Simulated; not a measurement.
# Y2As4Ag2, RPBE: a self-consistent calculation at fixed positions

Program: an electronic-structure code (development build), plane waves with its own PAW datasets. The cell is a known structure type with other elements put in, at an estimated volume, with no exact symmetry. It was generated, and needn't be a real material.

## Input

Lengths are in Å, energies in eV and positions fractional. Keys for the starting density, mixing and convergence are left out.

```yaml
crystal:
  lattice:
    - [3.89417193, 0.00356493, -0.00132757]
    - [0.00356493, 3.89542525, -0.00341544]
    - [-0.00337287, -0.00868116, 9.91262584]
  atoms:
    - { symbol: "Y", position: [0.242652, 0.301224, 0.244729] }
    - { symbol: "Y", position: [0.802644, 0.682582, 0.776608] }
    - { symbol: As, position: [0.846926, 0.249861, 0.994218] }
    - { symbol: As, position: [0.254664, 0.736996, 0.013333] }
    - { symbol: As, position: [0.801962, 0.763885, 0.339485] }
    - { symbol: As, position: [0.200233, 0.26115, 0.65713] }
    - { symbol: Ag, position: [0.696095, 0.256277, 0.505174] }
    - { symbol: Ag, position: [0.210165, 0.734485, 0.520728] }
kpoints:
  mp_grid: { grid: [5, 5, 2], shift: [0.5, 0.5, 0.0] }
magnetization:
  spin_polarized: false
scf:
  occupations: { method: fermi_dirac }
  lower_state_search: "off"
hamiltonian:
  pseudopotentials: { kind: paw }
  xc: rpbe
basis:
  ecutwfc: 420
```

## Result

- Free energy: -42358.3943 eV per cell, -5294.7993 eV per atom (its zero depends on the PAW datasets)
- Energy extrapolated to zero smearing: -42358.3665 eV per cell
- Valence electrons: 120
- k-points at the start of the run: 26
- Spin: not polarised

Electrons near each atom are the smooth valence density's integral over a sphere (radii in Å: Y 1.40, As 1.40, Ag 1.40). The spheres may overlap, only waves up to 11 Å⁻¹ are summed, and the values aren't ionic charges.

| Atom | Electrons |
|---|---|
| Y 1 | 8.99 |
| Y 2 | 9.06 |
| As 3 | 14.17 |
| As 4 | 14.15 |
| As 5 | 14.46 |
| As 6 | 14.73 |
| Ag 7 | 18.54 |
| Ag 8 | 18.64 |

Long-wave Fourier components of the smooth valence density, as its integral over the cell times exp(-iG·r), in electrons:

| h k l | d, Å | Re | Im |
|---|---|---|---|
| 0 0 1 | 9.913 | -21.1 | 1.97 |
| 0 0 2 | 4.956 | 30.7 | -4.50 |
| 0 1 0 | 3.895 | -7.78 | -0.35 |
| 1 0 0 | 3.894 | 15.0 | -2.85 |
| 0 1 -1 | 3.628 | -6.74 | 3.28 |
| 1 0 -1 | 3.625 | -1.99 | -2.89 |
| 1 0 1 | 3.624 | 9.64 | 1.47 |
| 0 1 1 | 3.623 | 7.61 | -1.13 |
| 0 0 3 | 3.304 | 12.8 | 6.36 |
| 0 1 -2 | 3.065 | 16.8 | -1.88 |
| 1 0 -2 | 3.063 | 24.1 | -1.92 |
| 1 0 2 | 3.061 | -24.7 | -0.90 |
| 0 1 2 | 3.060 | -14.4 | 0.81 |
| 1 1 0 | 2.757 | 12.5 | 4.97 |

This state isn't known to be the ground state.
